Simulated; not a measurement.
# NiV2Se4, PBE with spin-orbit coupling: a self-consistent calculation at fixed positions

Program: an electronic-structure code (development build), plane waves with its own PAW datasets. The cell is strained, with displaced atoms. It was generated, and needn't be a real material.

## Input

Lengths are in Å, energies in eV and positions fractional. Keys for the starting density, mixing and convergence are left out.

```yaml
crystal:
  lattice:
    - [-0.001665, 3.599087, 0.038256]
    - [6.420172, -1.802678, -0.05284]
    - [2.776386, -0.062363, -5.453368]
  atoms:
    - { symbol: Ni, position: [0.01302, 0.992182, 0.99703], spin: 2, spin_axis: [0.45368, -0.01019, -0.89111] }
    - { symbol: V, position: [0.723374, 0.493273, 0.303189], spin: 2, spin_axis: [0.45368, -0.01019, -0.89111] }
    - { symbol: V, position: [0.205978, 0.52272, 0.694289], spin: 2, spin_axis: [0.45368, -0.01019, -0.89111] }
    - { symbol: Se, position: [0.623687, 0.271136, 0.021254] }
    - { symbol: Se, position: [0.352387, 0.713712, 0.960637] }
    - { symbol: Se, position: [0.116059, 0.23835, 0.538983] }
    - { symbol: Se, position: [0.883457, 0.77337, 0.468458] }
kpoints:
  mp_grid: { grid: [5, 3, 4], shift: [0.5, 0.0, 0.0] }
magnetization:
  noncollinear: true
  spin_orbit: true
scf:
  occupations: { method: fermi_dirac }
hamiltonian:
  pseudopotentials: { kind: paw_fr }
  xc: pbe
basis:
  ecutwfc: 420
```

## Result

- Free energy: -33545.6088 eV per cell, -4792.2298 eV per atom (its zero depends on the PAW datasets)
- Energy extrapolated to zero smearing: -33545.5009 eV per cell
- Valence electrons: 108
- k-points at the start of the run: 60
- Spin: spinor wavefunctions
- Total spin moment of the cell: about (-0.1, -0.3, -0.3) μB

Electrons near each atom are the smooth valence density's integral over a sphere (radii in Å: Ni 1.38, V 1.40, Se 1.40). The spheres may overlap, only waves up to 11 Å⁻¹ are summed, and the values aren't ionic charges. The spin moments are the program's own, under a smooth weight round each atom that overlaps its neighbours', so an atom can show some of a neighbour's spin and they needn't add up to the total.

| Atom | Electrons | Spin moment (x, y, z), μB |
|---|---|---|
| Ni 1 | 17.51 | -0.02, -0.10, -0.09 |
| V 2 | 12.33 | -0.10, -0.49, -0.47 |
| V 3 | 12.53 | 0.07, 0.30, 0.28 |
| Se 4 | 15.07 | 0.00, -0.01, -0.01 |
| Se 5 | 15.14 | 0.00, 0.00, 0.00 |
| Se 6 | 15.27 | 0.00, 0.00, 0.00 |
| Se 7 | 15.31 | 0.00, 0.00, 0.00 |

Long-wave Fourier components of the smooth valence density, as its integral over the cell times exp(-iG·r), in electrons:

| h k l | d, Å | Re | Im |
|---|---|---|---|
| 0 1 0 | 5.705 | -7.88 | 1.57 |
| 0 0 1 | 5.438 | 8.99 | 2.45 |
| 0 1 1 | 5.346 | 14.8 | -0.37 |
| 1 0 0 | 3.441 | 17.4 | -2.11 |
| 1 -1 0 | 3.423 | 14.5 | -2.33 |
| 0 1 -1 | 3.260 | 14.3 | 0.12 |
| 0 2 1 | 3.201 | 14.6 | -3.19 |
| 1 -1 -1 | 3.129 | 6.70 | 1.88 |
| 1 0 1 | 3.075 | 5.09 | 1.53 |
| 0 1 2 | 3.059 | 8.88 | -0.58 |
| 0 2 0 | 2.853 | -11.2 | -0.65 |
| 1 0 -1 | 2.765 | -35.9 | -5.30 |
| 1 -2 -1 | 2.722 | 32.6 | -7.40 |
| 0 0 2 | 2.719 | 38.1 | 1.58 |

This state isn't known to be the ground state.
